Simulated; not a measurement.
# Nb2Se4Be, r2SCAN: a self-consistent calculation at fixed positions

Program: an electronic-structure code (development build), plane waves with its own PAW datasets. The cell is a crystal's, with a point defect. It was generated, and needn't be a real material.

## Input

Lengths are in Å, energies in eV and positions fractional. Keys for the starting density, mixing and convergence are left out.

```yaml
crystal:
  lattice:
    - [3.351129, -0.043729, -0.073069]
    - [-1.713435, 2.952559, 0.067591]
    - [-0.266208, 0.130651, 12.387976]
  atoms:
    - { symbol: Nb, position: [0.03348, 0.021867, 0.243888] }
    - { symbol: Nb, position: [0.999156, 0.00459, 0.759759] }
    - { symbol: Se, position: [0.330637, 0.621217, 0.390414] }
    - { symbol: Se, position: [0.654358, 0.332563, 0.886521] }
    - { symbol: Se, position: [0.285414, 0.659518, 0.119495] }
    - { symbol: Se, position: [0.655464, 0.33599, 0.610493] }
    - { symbol: Be, position: [0.215801, 0.089068, 0.017012] }
kpoints:
  mp_grid: { grid: [6, 6, 2], shift: [0.5, 0.0, 0.0] }
magnetization:
  spin_polarized: false
scf:
  occupations: { method: fermi_dirac }
  lower_state_search: "off"
hamiltonian:
  pseudopotentials: { kind: paw }
  xc: r2scan
basis:
  ecutwfc: 500
```

## Result

- Free energy: -31136.9090 eV per cell, -4448.1299 eV per atom (its zero depends on the PAW datasets)
- Energy extrapolated to zero smearing: -31136.9048 eV per cell
- Valence electrons: 92
- k-points at the start of the run: 36
- Spin: not polarised

Electrons near each atom are the smooth valence density's integral over a sphere (radii in Å: Nb 1.40, Se 1.40, Be 1.31). The spheres may overlap, only waves up to 11 Å⁻¹ are summed, and the values aren't ionic charges.

| Atom | Electrons |
|---|---|
| Nb 1 | 11.60 |
| Nb 2 | 11.53 |
| Se 3 | 15.08 |
| Se 4 | 15.59 |
| Se 5 | 15.72 |
| Se 6 | 15.06 |
| Be 7 | 2.35 |

Long-wave Fourier components of the smooth valence density, as its integral over the cell times exp(-iG·r), in electrons:

| h k l | d, Å | Re | Im |
|---|---|---|---|
| 0 0 1 | 12.377 | 2.16 | -0.55 |
| 0 0 2 | 6.189 | -11.9 | 0.05 |
| 0 0 3 | 4.126 | -4.31 | 0.58 |
| 0 0 4 | 3.094 | -28.2 | 1.01 |
| 1 -1 0 | 2.939 | -6.02 | -2.01 |
| 0 1 0 | 2.929 | -10.8 | -3.40 |
| 1 -1 -1 | 2.891 | -25.9 | -3.49 |
| 1 0 0 | 2.876 | -6.65 | -3.88 |
| 0 1 1 | 2.864 | 24.7 | 2.46 |
| 0 1 -1 | 2.838 | -18.7 | -1.21 |
| 1 -1 1 | 2.829 | 20.5 | -1.71 |
| 1 0 -1 | 2.818 | 28.2 | 1.69 |
| 1 0 1 | 2.785 | -22.2 | -3.75 |
| 1 -1 -2 | 2.705 | -11.5 | -5.37 |

This state isn't known to be the ground state.
